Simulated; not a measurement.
# DyBr6LiRb2, a composed functional: a self-consistent calculation at fixed positions

Program: an electronic-structure code (development build), plane waves with its own PAW datasets. The cell is strained, with displaced atoms. It was generated, and needn't be a real material.

## Input

Lengths are in Å, energies in eV and positions fractional. Keys for the starting density, mixing and convergence are left out.

```yaml
crystal:
  lattice:
    - [-0.082447, 7.664423, 0.065487]
    - [7.952832, -0.082447, 0.079608]
    - [3.878157, 3.744069, -5.689714]
  atoms:
    - { symbol: Dy, position: [0.985879, 0.97709, 0.031954] }
    - { symbol: Br, position: [0.259784, 0.250137, 0.479675] }
    - { symbol: Br, position: [0.737397, 0.760975, 0.494243] }
    - { symbol: Li, position: [0.474117, 0.471748, 0.034147] }
    - { symbol: Br, position: [0.260568, 0.261985, 0.961998] }
    - { symbol: Br, position: [0.220606, 0.72089, 0.028913] }
    - { symbol: Br, position: [0.737041, 0.748137, 0.993412] }
    - { symbol: Br, position: [0.718624, 0.224598, 0.027919] }
    - { symbol: Rb, position: [0.73659, 0.289255, 0.489994] }
    - { symbol: Rb, position: [0.250777, 0.716697, 0.496758] }
kpoints:
  mp_grid: { grid: [3, 3, 3], shift: [0.0, 0.0, 0.5] }
magnetization:
  spin_polarized: false
scf:
  occupations: { method: fermi_dirac }
  lower_state_search: standard
hamiltonian:
  pseudopotentials: { kind: paw }
  xc: { exchange: r2scan, correlation: pbe }
basis:
  ecutwfc: 500
```

## Result

- Free energy: -34146.9900 eV per cell, -3414.6990 eV per atom (its zero depends on the PAW datasets)
- Energy extrapolated to zero smearing: -34146.8573 eV per cell
- Valence electrons: 83
- k-points at the start of the run: 14
- Spin: not polarised

Electrons near each atom are the smooth valence density's integral over a sphere (radii in Å: Dy 1.40, Br 1.40, Li 1.40, Rb 1.40). The spheres may overlap, only waves up to 11 Å⁻¹ are summed, and the values aren't ionic charges.

| Atom | Electrons |
|---|---|
| Dy 1 | 17.67 |
| Br 2 | 6.13 |
| Br 3 | 6.17 |
| Li 4 | 2.47 |
| Br 5 | 6.17 |
| Br 6 | 6.16 |
| Br 7 | 6.15 |
| Br 8 | 6.14 |
| Rb 9 | 7.44 |
| Rb 10 | 7.44 |

Long-wave Fourier components of the smooth valence density, as its integral over the cell times exp(-iG·r), in electrons:

| h k l | d, Å | Re | Im |
|---|---|---|---|
| 0 1 0 | 6.606 | 11.4 | 2.04 |
| 0 1 1 | 6.483 | 17.5 | -0.73 |
| 1 0 0 | 6.431 | 12.5 | 1.08 |
| 1 0 1 | 6.331 | 16.2 | -1.54 |
| 0 0 1 | 5.761 | 16.0 | -5.88 |
| 1 -1 0 | 5.577 | 17.0 | -1.04 |
| 1 1 1 | 5.459 | 16.5 | 1.34 |
| 1 1 0 | 4.015 | 17.9 | 7.91 |
| 1 -1 1 | 4.011 | 18.1 | -1.38 |
| 1 -1 -1 | 4.003 | 18.7 | 0.53 |
| 0 2 1 | 3.975 | 18.0 | -0.36 |
| 1 1 2 | 3.912 | 19.0 | -4.88 |
| 2 0 1 | 3.831 | 18.8 | -1.01 |
| 0 1 -1 | 3.486 | 12.5 | 3.93 |

This state isn't known to be the ground state.
